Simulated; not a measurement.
# FeCl2Si6Br3, PBE: a self-consistent calculation at fixed positions

Program: an electronic-structure code (development build), plane waves with its own PAW datasets. The cell is a stack of two films. It was generated, and needn't be a real material.

## Input

Lengths are in Å, energies in eV and positions fractional. Keys for the starting density, mixing and convergence are left out.

```yaml
crystal:
  lattice:
    - [5.11357, 0.039922, -0.075156]
    - [-1.491488, 3.262575, 0.00786]
    - [-0.213375, -0.060716, 13.757179]
  atoms:
    - { symbol: Fe, position: [0.678292, 0.445403, 0.222798] }
    - { symbol: Cl, position: [0.411197, 0.302675, 0.055971] }
    - { symbol: Cl, position: [0.945664, 0.101462, 0.099203] }
    - { symbol: Si, position: [0.525971, 0.399816, 0.354975] }
    - { symbol: Si, position: [0.53419, 0.376163, 0.572234] }
    - { symbol: Si, position: [0.540358, 0.464183, 0.813822] }
    - { symbol: Si, position: [0.93558, 0.127107, 0.351401] }
    - { symbol: Si, position: [0.8671, 0.102978, 0.578602] }
    - { symbol: Si, position: [0.8908, 0.15005, 0.793603] }
    - { symbol: Br, position: [0.1921, 0.716528, 0.462085] }
    - { symbol: Br, position: [0.259196, 0.765472, 0.679345] }
    - { symbol: Br, position: [0.243789, 0.842782, 0.928954] }
kpoints:
  mp_grid: { grid: [4, 6, 2], shift: [0.0, 0.0, 0.0] }
magnetization:
  spin_polarized: false
scf:
  occupations: { method: fermi_dirac }
  lower_state_search: "off"
hamiltonian:
  pseudopotentials: { kind: paw }
  xc: pbe
basis:
  ecutwfc: 420
```

## Result

- Free energy: -18793.4299 eV per cell, -1566.1192 eV per atom (its zero depends on the PAW datasets)
- Energy extrapolated to zero smearing: -18793.2600 eV per cell
- Valence electrons: 75
- k-points at the start of the run: 28
- Spin: not polarised

Electrons near each atom are the smooth valence density's integral over a sphere (radii in Å: Fe 1.40, Cl 1.28, Si 1.40, Br 1.40). The spheres may overlap, only waves up to 11 Å⁻¹ are summed, and the values aren't ionic charges.

| Atom | Electrons |
|---|---|
| Fe 1 | 15.53 |
| Cl 2 | 6.27 |
| Cl 3 | 6.16 |
| Si 4 | 3.66 |
| Si 5 | 3.35 |
| Si 6 | 3.11 |
| Si 7 | 3.14 |
| Si 8 | 3.28 |
| Si 9 | 3.11 |
| Br 10 | 6.25 |
| Br 11 | 6.18 |
| Br 12 | 6.13 |

Long-wave Fourier components of the smooth valence density, as its integral over the cell times exp(-iG·r), in electrons:

| h k l | d, Å | Re | Im |
|---|---|---|---|
| 0 0 1 | 13.752 | 2.47 | -9.92 |
| 0 0 2 | 6.876 | -5.10 | -7.29 |
| 1 0 0 | 4.665 | -5.16 | 3.09 |
| 0 0 3 | 4.584 | -3.71 | 3.39 |
| 1 0 -1 | 4.460 | -17.3 | -2.67 |
| 1 0 1 | 4.377 | 13.2 | 4.38 |
| 1 0 -2 | 3.918 | -0.23 | -17.1 |
| 1 0 2 | 3.806 | 9.71 | -15.0 |
| 0 0 4 | 3.438 | 4.89 | 3.61 |
| 1 -1 0 | 3.416 | 0.59 | -12.7 |
| 1 -1 -1 | 3.326 | 16.4 | 3.83 |
| 1 0 -3 | 3.322 | 9.16 | -2.15 |
| 1 -1 1 | 3.304 | -4.79 | -9.74 |
| 0 1 0 | 3.274 | -8.51 | -5.45 |

This state isn't known to be the ground state.
